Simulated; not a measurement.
# Ag2As4Ce2, a composed functional: a self-consistent calculation at fixed positions

Program: an electronic-structure code (development build), plane waves with its own PAW datasets. The cell matches entry 1525868 of the Crystallography Open Database, at 1.041 times its volume per atom.

## Input

Lengths are in Å, energies in eV and positions fractional. Keys for the starting density, mixing and convergence are left out.

```yaml
crystal:
  lattice:
    - [4.132116, 0.0, 0.0]
    - [0.0, 4.132116, 0.0]
    - [0.0, 0.0, 10.66667]
  atoms:
    - { symbol: Ag, position: [0.75, 0.25, 0.0] }
    - { symbol: Ag, position: [0.25, 0.75, 0.0] }
    - { symbol: As, position: [0.25, 0.25, 0.1747] }
    - { symbol: As, position: [0.75, 0.75, 0.8253] }
    - { symbol: Ce, position: [0.25, 0.25, 0.7293] }
    - { symbol: Ce, position: [0.75, 0.75, 0.2707] }
    - { symbol: As, position: [0.75, 0.25, 0.5] }
    - { symbol: As, position: [0.25, 0.75, 0.5] }
kpoints:
  mp_grid: { grid: [4, 4, 2], shift: [0.5, 0.5, 0.5] }
magnetization:
  spin_polarized: false
scf:
  occupations: { method: fermi_dirac }
  lower_state_search: standard
hamiltonian:
  pseudopotentials: { kind: paw }
  xc: { exchange: r2scan, correlation: pbe }
basis:
  ecutwfc: 500
```

## Result

- Free energy: -47848.1969 eV per cell, -5981.0246 eV per atom (its zero depends on the PAW datasets)
- Energy extrapolated to zero smearing: -47848.0094 eV per cell
- Valence electrons: 122
- k-points at the start of the run: 3
- Spin: not polarised

Electrons near each atom are the smooth valence density's integral over a sphere (radii in Å: Ag 1.40, As 1.40, Ce 1.40). The spheres may overlap, only waves up to 11 Å⁻¹ are summed, and the values aren't ionic charges.

| Atom | Electrons |
|---|---|
| Ag 1 | 18.10 |
| Ag 2 | 18.10 |
| As 3 | 14.16 |
| As 4 | 14.16 |
| Ce 5 | 9.24 |
| Ce 6 | 9.24 |
| As 7 | 13.91 |
| As 8 | 13.91 |

Long-wave Fourier components of the smooth valence density, as the integral over the cell of the density times exp(-iG·r), in electrons:

| h k l | d, Å | Re | Im |
|---|---|---|---|
| 0 0 1 | 10.667 | 18.0 | 0.00 |
| 0 0 2 | 5.333 | 27.3 | 0.00 |
| 0 1 1 | 3.853 | -8.12 | 0.00 |
| 0 1 -1 | 3.853 | 8.12 | 0.00 |
| 1 0 1 | 3.853 | -8.12 | 0.00 |
| 1 0 -1 | 3.853 | 8.12 | 0.00 |
| 0 0 3 | 3.556 | -11.7 | 0.00 |
| 0 1 2 | 3.266 | -20.0 | 0.00 |
| 0 1 -2 | 3.266 | 20.0 | 0.00 |
| 1 0 2 | 3.266 | -20.0 | 0.00 |
| 1 0 -2 | 3.266 | 20.0 | 0.00 |
| 1 1 0 | 2.922 | 16.3 | 0.00 |
| 1 -1 0 | 2.922 | -16.3 | 0.00 |
| 1 1 1 | 2.818 | -2.86 | 0.00 |

This state isn't known to be the ground state. Spin polarisation was switched off, and a magnetic state may lie much lower.
